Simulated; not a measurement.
# Se6Sb4, PBE: a self-consistent calculation at fixed positions

Program: an electronic-structure code (development build), plane waves with its own PAW datasets. The cell is a known structure type with other elements put in, at an estimated volume. It was generated, and needn't be a real material.

## Input

Lengths are in Å, energies in eV and positions fractional. Keys for the starting density, mixing and convergence are left out.

```yaml
crystal:
  lattice:
    - [-6.958544, 0.0, 0.0]
    - [2.164159, -6.613448, 0.0]
    - [3.479272, 0.0, 6.086114]
  atoms:
    - { symbol: Se, position: [0.8983, 0.8927, 0.5144] }
    - { symbol: Se, position: [0.3839, 0.3927, 0.4856] }
    - { symbol: Se, position: [0.586, 0.8884, 0.8364] }
    - { symbol: Se, position: [0.7496, 0.3884, 0.1636] }
    - { symbol: Sb, position: [0.2733, 0.0033, 0.4864] }
    - { symbol: Sb, position: [0.7869, 0.5033, 0.5136] }
    - { symbol: Sb, position: [0.5798, 0.0, 0.1596] }
    - { symbol: Sb, position: [0.4202, 0.5, 0.8404] }
    - { symbol: Se, position: [0.2105, 0.8632, 0.1586] }
    - { symbol: Se, position: [0.0519, 0.3632, 0.8414] }
kpoints:
  mp_grid: { grid: [3, 3, 3], shift: [0.0, 0.0, 0.5] }
magnetization:
  spin_polarized: false
scf:
  occupations: { method: fermi_dirac }
  lower_state_search: "off"
hamiltonian:
  pseudopotentials: { kind: paw }
  xc: pbe
basis:
  ecutwfc: 420
```

## Result

- Free energy: -58747.6147 eV per cell, -5874.7615 eV per atom (its zero depends on the PAW datasets)
- Energy extrapolated to zero smearing: -58747.5372 eV per cell
- Valence electrons: 156
- k-points at the start of the run: 10
- Spin: not polarised

Electrons near each atom are the smooth valence density's integral over a sphere (radii in Å: Se 1.40, Sb 1.40). The spheres may overlap, only waves up to 11 Å⁻¹ are summed, and the values aren't ionic charges.

| Atom | Electrons |
|---|---|
| Se 1 | 15.13 |
| Se 2 | 15.13 |
| Se 3 | 15.16 |
| Se 4 | 15.16 |
| Sb 5 | 13.25 |
| Sb 6 | 13.25 |
| Sb 7 | 13.25 |
| Sb 8 | 13.25 |
| Se 9 | 15.16 |
| Se 10 | 15.16 |

Long-wave Fourier components of the smooth valence density, as its integral over the cell times exp(-iG·r), in electrons:

| h k l | d, Å | Re | Im |
|---|---|---|---|
| 0 0 1 | 6.086 | -9.80 | 0.00 |
| 1 0 0 | 5.811 | -15.3 | 1.96 |
| 1 0 -1 | 5.811 | -15.3 | 1.96 |
| 1 -1 0 | 5.113 | -2.90 | -7.82 |
| 1 -1 -1 | 5.113 | 2.90 | 7.82 |
| 0 1 1 | 4.478 | 0.72 | -16.4 |
| 0 1 -1 | 4.478 | -0.72 | 16.4 |
| 1 1 0 | 3.872 | -2.92 | -9.51 |
| 1 1 -1 | 3.872 | 2.92 | 9.51 |
| 1 0 1 | 3.458 | -4.87 | 2.24 |
| 1 0 -2 | 3.458 | -4.87 | 2.24 |
| 2 0 -1 | 3.307 | 18.4 | -72.7 |
| 0 2 0 | 3.307 | 43.6 | 67.4 |
| 1 -1 1 | 3.292 | -65.3 | 44.0 |

This state isn't known to be the ground state.
